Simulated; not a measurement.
# Cu2Sb2S4, PBE: a self-consistent calculation at fixed positions

Program: an electronic-structure code (development build), plane waves with its own PAW datasets. The cell is a known structure type with other elements put in, at an estimated volume. It was generated, and needn't be a real material.

## Input

Lengths are in Å, energies in eV and positions fractional. Keys for the starting density, mixing and convergence are left out.

```yaml
crystal:
  lattice:
    - [0.0, 5.589475, 0.0]
    - [5.589475, 0.0, 0.0]
    - [2.794738, 2.794738, -5.474224]
  atoms:
    - { symbol: Cu, position: [0.0, 0.0, 0.0] }
    - { symbol: Cu, position: [0.75, 0.25, 0.5] }
    - { symbol: Sb, position: [0.5, 0.5, 0.0] }
    - { symbol: Sb, position: [0.25, 0.75, 0.5] }
    - { symbol: S, position: [0.375, 0.37885, 0.75] }
    - { symbol: S, position: [0.62115, 0.125, 0.25] }
    - { symbol: S, position: [0.875, 0.87115, 0.75] }
    - { symbol: S, position: [0.12885, 0.625, 0.25] }
kpoints:
  mp_grid: { grid: [4, 4, 4], shift: [0.0, 0.0, 0.5] }
magnetization:
  spin_polarized: false
scf:
  occupations: { method: methfessel_paxton, width: 0.0332 }
  lower_state_search: "off"
hamiltonian:
  pseudopotentials: { kind: paw }
  xc: pbe
basis:
  ecutwfc: 420
```

## Result

- Free energy: -29825.1872 eV per cell, -3728.1484 eV per atom (its zero depends on the PAW datasets)
- Energy extrapolated to zero smearing: -29825.1873 eV per cell
- Valence electrons: 92
- k-points at the start of the run: 11
- Spin: not polarised

Electrons near each atom are the smooth valence density's integral over a sphere (radii in Å: Cu 1.40, Sb 1.40, S 1.32). The spheres may overlap, only waves up to 11 Å⁻¹ are summed, and the values aren't ionic charges.

| Atom | Electrons |
|---|---|
| Cu 1 | 18.42 |
| Cu 2 | 18.42 |
| Sb 3 | 13.32 |
| Sb 4 | 13.32 |
| S 5 | 5.53 |
| S 6 | 5.53 |
| S 7 | 5.53 |
| S 8 | 5.53 |

Long-wave Fourier components of the smooth valence density, as the integral over the cell of the density times exp(-iG·r), in electrons:

| h k l | d, Å | Re | Im |
|---|---|---|---|
| 0 1 0 | 4.978 | 5.01 | -5.01 |
| 0 1 1 | 4.978 | 5.01 | 5.01 |
| 1 0 0 | 4.978 | 5.01 | 5.01 |
| 1 0 1 | 4.978 | 5.01 | -5.01 |
| 1 1 2 | 3.204 | 48.5 | -11.8 |
| 1 -1 1 | 3.204 | 48.5 | 11.8 |
| 1 -1 -1 | 3.204 | 48.5 | -11.8 |
| 1 1 0 | 3.204 | 48.5 | 11.8 |
| 0 1 2 | 3.056 | 5.84 | -5.84 |
| 0 1 -1 | 3.056 | 5.84 | 5.84 |
| 1 0 2 | 3.056 | 5.84 | 5.84 |
| 1 0 -1 | 3.056 | 5.84 | -5.84 |
| 0 2 1 | 2.795 | 35.6 | 0.00 |
| 2 0 1 | 2.795 | 35.6 | 0.00 |

This state isn't known to be the ground state.
